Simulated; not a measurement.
# H, r2SCAN: a self-consistent calculation at fixed positions

Program: an electronic-structure code (development build), plane waves with its own PAW datasets. The system is an isolated atom, molecule or cluster in a periodic box.

## Input

Lengths are in Å, energies in eV and positions fractional. Keys for the starting density, mixing and convergence are left out.

```yaml
crystal:
  lattice:
    - [8.392896, 0.0, 0.0]
    - [0.0, 9.622948, 0.0]
    - [0.0, 0.0, 10.618811]
  atoms:
    - { symbol: H, position: [0.382801, 0.958364, 0.53218] }
kpoints:
  mp_grid: { grid: [1, 1, 1], shift: [0.0, 0.0, 0.0] }
magnetization:
  spin_polarized: false
scf:
  occupations: { method: fermi_dirac }
  lower_state_search: "off"
hamiltonian:
  pseudopotentials: { kind: paw }
  xc: r2scan
basis:
  ecutwfc: 500
```

## Result

- Free energy: -12.4615 eV per cell, -12.4615 eV per atom (its zero depends on the PAW datasets)
- Energy extrapolated to zero smearing: -12.3922 eV per cell
- Valence electrons: 1
- k-points at the start of the run: 1
- Spin: not polarised

Electrons near each atom are the smooth valence density's integral over a sphere (radii in Å: H 0.66). The spheres may overlap, only waves up to 11 Å⁻¹ are summed, and the values aren't ionic charges.

| Atom | Electrons |
|---|---|
| H 1 | 0.41 |

Long-wave Fourier components of the smooth valence density, as its integral over the cell times exp(-iG·r), in electrons:

| h k l | d, Å | Re | Im |
|---|---|---|---|
| 0 0 1 | 10.619 | -0.92 | 0.19 |
| 0 1 0 | 9.623 | 0.90 | 0.24 |
| 1 0 0 | 8.393 | -0.68 | -0.61 |
| 0 1 1 | 7.131 | -0.88 | -0.05 |
| 0 1 -1 | 7.131 | -0.79 | -0.39 |
| 1 0 1 | 6.585 | 0.74 | 0.44 |
| 1 0 -1 | 6.585 | 0.51 | 0.70 |
| 1 1 0 | 6.325 | -0.46 | -0.72 |
| 1 -1 0 | 6.325 | -0.76 | -0.39 |
| 1 1 1 | 5.434 | 0.57 | 0.58 |
| 1 1 -1 | 5.434 | 0.29 | 0.75 |
| 1 -1 1 | 5.434 | 0.78 | 0.22 |
| 1 -1 -1 | 5.434 | 0.63 | 0.51 |
| 0 0 2 | 5.309 | 0.74 | -0.32 |

This state isn't known to be the ground state.
